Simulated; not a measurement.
# Cu4Y2, PBE0: a self-consistent calculation at fixed positions

Program: an electronic-structure code (development build), plane waves with its own PAW datasets. The cell is strained, with displaced atoms. It was generated, and needn't be a real material.

## Input

Lengths are in Å, energies in eV and positions fractional. Keys for the starting density, mixing and convergence are left out.

```yaml
crystal:
  lattice:
    - [-2.192784, 3.430265, 3.841158]
    - [4.363158, 0.013574, -0.026028]
    - [2.214496, 3.455432, -3.852097]
  atoms:
    - { symbol: Cu, position: [0.237869, 0.186075, 0.910473] }
    - { symbol: Cu, position: [0.619347, 0.181486, 0.267337] }
    - { symbol: Cu, position: [0.772428, 0.835642, 0.105897] }
    - { symbol: Cu, position: [0.37508, 0.781552, 0.735079] }
    - { symbol: "Y", position: [0.791875, 0.554793, 0.732324] }
    - { symbol: "Y", position: [0.215871, 0.449303, 0.292516] }
kpoints:
  mp_grid: { grid: [2, 3, 2], shift: [0, 0, 0] }
magnetization:
  spin_polarized: false
scf:
  occupations: { method: fermi_dirac, width: 0.0167 }
hamiltonian:
  pseudopotentials: { kind: paw }
  xc: pbe0
basis:
  ecutwfc: 420
```

## Result

The hybrid ran on the mesh above. Its free energy and density were then corrected to a 4×5×4 mesh, by adding the change that a PBE run showed between the two meshes.

- Free energy: -34199.7996 eV per cell, -5699.9666 eV per atom (its zero depends on the PAW datasets)
- Valence electrons: 98
- k-points at the start of the run: 8
- Spin: not polarised

Electrons near each atom are the smooth valence density's integral over a sphere (radii in Å: Cu 1.40, Y 1.40). The spheres may overlap, only waves up to 11 Å⁻¹ are summed, and the values aren't ionic charges.

| Atom | Electrons |
|---|---|
| Cu 1 | 18.63 |
| Cu 2 | 18.57 |
| Cu 3 | 18.59 |
| Cu 4 | 18.60 |
| Y 5 | 8.77 |
| Y 6 | 8.76 |

Long-wave Fourier components of the smooth valence density, as its integral over the cell times exp(-iG·r), in electrons:

| h k l | d, Å | Re | Im |
|---|---|---|---|
| 0 0 1 | 5.131 | 21.7 | -1.20 |
| 1 0 0 | 5.115 | -17.2 | -0.65 |
| 1 0 -1 | 3.833 | -23.4 | -0.13 |
| 1 -1 -1 | 3.811 | 22.7 | -0.94 |
| 0 1 0 | 3.773 | 11.9 | 0.32 |
| 0 1 1 | 3.696 | -4.80 | -6.59 |
| 1 -1 0 | 3.675 | 2.93 | 3.83 |
| 1 0 1 | 3.443 | 32.2 | -0.26 |
| 1 -1 -2 | 2.676 | 23.1 | -1.49 |
| 2 -1 -1 | 2.664 | -19.0 | -1.64 |
| 1 1 0 | 2.645 | -15.7 | 4.10 |
| 0 1 -1 | 2.642 | 25.3 | 3.46 |
| 0 0 2 | 2.565 | -25.2 | 0.69 |
| 0 1 2 | 2.564 | 31.7 | -6.27 |

This state isn't known to be the ground state.
